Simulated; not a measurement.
# Yb2S6La2, r2SCAN: a self-consistent calculation at fixed positions

Program: an electronic-structure code (development build), plane waves with its own PAW datasets. The cell is a crystal's, with a point defect. It was generated, and needn't be a real material.

## Input

Lengths are in Å, energies in eV and positions fractional. Keys for the starting density, mixing and convergence are left out.

```yaml
crystal:
  lattice:
    - [3.854024, -0.034078, 0.046299]
    - [1.981867, -6.240433, -0.056669]
    - [-0.11226, -0.120234, -9.695524]
  atoms:
    - { symbol: Yb, position: [0.015265, 0.973174, 0.012544] }
    - { symbol: S, position: [0.020336, 0.034073, 0.51004] }
    - { symbol: S, position: [0.341591, 0.270753, 0.954961] }
    - { symbol: Yb, position: [0.631987, 0.736562, 0.44199] }
    - { symbol: S, position: [0.619953, 0.724339, 0.053341] }
    - { symbol: S, position: [0.310392, 0.339877, 0.580115] }
    - { symbol: S, position: [0.035464, 0.829548, 0.720703] }
    - { symbol: S, position: [0.897744, 0.162679, 0.232099] }
    - { symbol: La, position: [0.760921, 0.517906, 0.772173] }
    - { symbol: La, position: [0.254228, 0.473307, 0.266955] }
kpoints:
  mp_grid: { grid: [5, 3, 2], shift: [0.5, 0.5, 0.0] }
magnetization:
  spin_polarized: false
scf:
  occupations: { method: fermi_dirac, width: 0.0585 }
  lower_state_search: "off"
hamiltonian:
  pseudopotentials: { kind: paw }
  xc: r2scan
basis:
  ecutwfc: 500
```

## Result

- Free energy: -45590.0790 eV per cell, -4559.0079 eV per atom (its zero depends on the PAW datasets)
- Energy extrapolated to zero smearing: -45590.0446 eV per cell
- Valence electrons: 106
- k-points at the start of the run: 16
- Spin: not polarised

Electrons near each atom are the smooth valence density's integral over a sphere (radii in Å: Yb 1.40, S 1.32, La 1.40). The spheres may overlap, only waves up to 11 Å⁻¹ are summed, and the values aren't ionic charges.

| Atom | Electrons |
|---|---|
| Yb 1 | 22.27 |
| S 2 | 5.20 |
| S 3 | 5.40 |
| Yb 4 | 22.11 |
| S 5 | 5.50 |
| S 6 | 5.31 |
| S 7 | 5.39 |
| S 8 | 5.44 |
| La 9 | 8.24 |
| La 10 | 8.27 |

Long-wave Fourier components of the smooth valence density, as its integral over the cell times exp(-iG·r), in electrons:

| h k l | d, Å | Re | Im |
|---|---|---|---|
| 0 0 1 | 9.691 | 1.64 | -7.22 |
| 0 1 0 | 6.221 | 8.63 | 19.2 |
| 0 1 1 | 5.297 | 20.3 | -14.6 |
| 0 1 -1 | 5.176 | 15.6 | -10.3 |
| 0 0 2 | 4.846 | 27.0 | 6.32 |
| 0 1 2 | 3.871 | 16.1 | 8.38 |
| 0 1 -2 | 3.776 | 35.3 | 20.8 |
| 1 1 0 | 3.699 | 6.07 | -9.54 |
| 1 0 0 | 3.662 | 9.78 | 8.65 |
| 1 1 -1 | 3.474 | 24.5 | 8.94 |
| 1 0 -1 | 3.460 | 21.9 | -13.4 |
| 1 1 1 | 3.438 | 21.9 | 10.5 |
| 1 0 1 | 3.392 | 22.9 | -6.07 |
| 0 0 3 | 3.230 | 9.37 | -15.8 |

This state isn't known to be the ground state.
